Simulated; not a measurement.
# PbGeS4Li2, a composed functional: a self-consistent calculation at fixed positions

Program: an electronic-structure code (development build), plane waves with its own PAW datasets. The cell matches entry 4002652 of the Crystallography Open Database, at 0.994 times its volume per atom.

## Input

Lengths are in Å, energies in eV and positions fractional. Keys for the starting density, mixing and convergence are left out.

```yaml
crystal:
  lattice:
    - [-3.254544, 3.254544, 3.872231]
    - [3.254544, -3.254544, 3.872231]
    - [3.254544, 3.254544, -3.872231]
  atoms:
    - { symbol: Pb, position: [0.0, 0.0, 0.0] }
    - { symbol: Ge, position: [0.5, 0.5, 0.0] }
    - { symbol: S, position: [0.4654, 0.4654, 0.606] }
    - { symbol: S, position: [0.5346, 0.1406, 0.0] }
    - { symbol: S, position: [0.8594, 0.8594, 0.394] }
    - { symbol: S, position: [0.1406, 0.5346, 0.0] }
    - { symbol: Li, position: [0.75, 0.25, 0.5] }
    - { symbol: Li, position: [0.25, 0.75, 0.5] }
kpoints:
  mp_grid: { grid: [4, 4, 4], shift: [0.0, 0.0, 0.0] }
magnetization:
  spin_polarized: false
scf:
  occupations: { method: fermi_dirac, width: 0.0132 }
  lower_state_search: "off"
hamiltonian:
  pseudopotentials: { kind: paw }
  xc:
    exchange: { pbe: { weight: 1.0, kappa: 0.478, mu: 0.1293 } }
    correlation: { pbe: { weight: 1.0, beta: 0.0879 } }
basis:
  ecutwfc: 420
```

## Result

- Free energy: -19901.6584 eV per cell, -2487.7073 eV per atom (its zero depends on the PAW datasets)
- Energy extrapolated to zero smearing: -19901.6584 eV per cell
- Valence electrons: 58
- k-points at the start of the run: 13
- Spin: not polarised

Electrons near each atom are the smooth valence density's integral over a sphere (radii in Å: Pb 1.40, Ge 1.40, S 1.32, Li 1.40). The spheres may overlap, only waves up to 11 Å⁻¹ are summed, and the values aren't ionic charges.

| Atom | Electrons |
|---|---|
| Pb 1 | 11.78 |
| Ge 2 | 13.45 |
| S 3 | 5.34 |
| S 4 | 5.34 |
| S 5 | 5.34 |
| S 6 | 5.34 |
| Li 7 | 2.86 |
| Li 8 | 2.86 |

Long-wave Fourier components of the smooth valence density, as its integral over the cell times exp(-iG·r), in electrons:

| h k l | d, Å | Re | Im |
|---|---|---|---|
| 1 0 -1 | 4.983 | -4.22 | 0.00 |
| 0 1 0 | 4.983 | -4.22 | 0.00 |
| 0 1 -1 | 4.983 | -4.22 | 0.00 |
| 1 0 0 | 4.983 | -4.22 | 0.00 |
| 0 0 1 | 4.603 | 19.0 | 0.00 |
| 1 -1 0 | 4.603 | 19.0 | 0.00 |
| 1 1 -1 | 3.872 | 9.06 | 0.00 |
| 1 -1 -1 | 3.255 | 12.4 | 0.00 |
| 1 -1 1 | 3.255 | 12.4 | 0.00 |
| 0 2 -1 | 2.963 | 20.0 | -8.24 |
| 1 1 0 | 2.963 | 20.0 | 8.24 |
| 1 1 -2 | 2.963 | 20.0 | 8.24 |
| 2 0 -1 | 2.963 | 20.0 | -8.24 |
| 2 -1 0 | 2.725 | -1.15 | 4.45 |

This state isn't known to be the ground state.
